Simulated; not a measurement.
# Cd5V4, PBE with spin-orbit coupling: a self-consistent calculation at fixed positions

Program: an electronic-structure code (development build), plane waves with its own PAW datasets. The cell is a known structure type with other elements put in, then strained and with its atoms displaced. It was generated, and needn't be a real material.

## Input

Lengths are in Å, energies in eV and positions fractional. Keys for the starting density, mixing and convergence are left out.

```yaml
crystal:
  lattice:
    - [-0.010053, 0.016521, 3.615093]
    - [5.002152, -5.015362, 1.770826]
    - [5.05573, 5.058886, -1.79861]
  atoms:
    - { symbol: Cd, position: [0.353992, 0.98926, 0.646598] }
    - { symbol: Cd, position: [0.339619, 0.360794, 0.003132] }
    - { symbol: Cd, position: [0.683477, 0.000364, 0.35515] }
    - { symbol: Cd, position: [0.698407, 0.635017, 0.005843] }
    - { symbol: V, position: [0.028127, 0.340818, 0.354018] }
    - { symbol: V, position: [0.367465, 0.640775, 0.345766] }
    - { symbol: V, position: [0.005785, 0.645542, 0.644642] }
    - { symbol: V, position: [0.675221, 0.345034, 0.657952] }
    - { symbol: Cd, position: [0.986535, 0.993284, 0.992036] }
kpoints:
  mp_grid: { grid: [5, 3, 3], shift: [0.0, 0.5, 0.5] }
magnetization:
  noncollinear: true
  spin_orbit: true
scf:
  occupations: { method: fermi_dirac }
hamiltonian:
  pseudopotentials: { kind: paw_fr }
  xc: pbe
basis:
  ecutwfc: 420
```

## Result

- Free energy: -52932.3776 eV per cell, -5881.3753 eV per atom (its zero depends on the PAW datasets)
- Energy extrapolated to zero smearing: -52932.2288 eV per cell
- Valence electrons: 152
- k-points at the start of the run: 23
- Spin: spinor wavefunctions, with every site's spin moment under 0.01 μB

Electrons near each atom are the smooth valence density's integral over a sphere (radii in Å: Cd 1.40, V 1.40). The spheres may overlap, only waves up to 11 Å⁻¹ are summed, and the values aren't ionic charges.

| Atom | Electrons |
|---|---|
| Cd 1 | 18.81 |
| Cd 2 | 18.84 |
| Cd 3 | 18.79 |
| Cd 4 | 18.84 |
| V 5 | 11.83 |
| V 6 | 11.83 |
| V 7 | 11.83 |
| V 8 | 11.81 |
| Cd 9 | 18.67 |

Long-wave Fourier components of the smooth valence density, as its integral over the cell times exp(-iG·r), in electrons:

| h k l | d, Å | Re | Im |
|---|---|---|---|
| 0 0 1 | 7.154 | 5.06 | 0.10 |
| 0 1 0 | 7.093 | 3.36 | 0.44 |
| 0 1 -1 | 5.045 | -10.7 | -1.39 |
| 0 1 1 | 5.029 | -11.4 | 1.73 |
| 0 0 2 | 3.577 | 25.4 | 0.02 |
| 0 2 0 | 3.546 | 28.7 | 2.08 |
| 1 0 0 | 3.413 | -4.99 | 3.94 |
| 1 0 -1 | 3.408 | -0.94 | 1.78 |
| 1 1 0 | 3.396 | -4.73 | 3.39 |
| 1 1 -1 | 3.393 | -1.37 | 2.57 |
| 0 1 -2 | 3.198 | -7.23 | -1.71 |
| 0 1 2 | 3.190 | -3.01 | 3.27 |
| 0 2 -1 | 3.182 | 1.63 | 0.07 |
| 0 2 1 | 3.173 | -3.84 | 1.39 |

A later search on this cell and these settings reached a state 33 meV per atom lower, so the state above isn't the ground state.
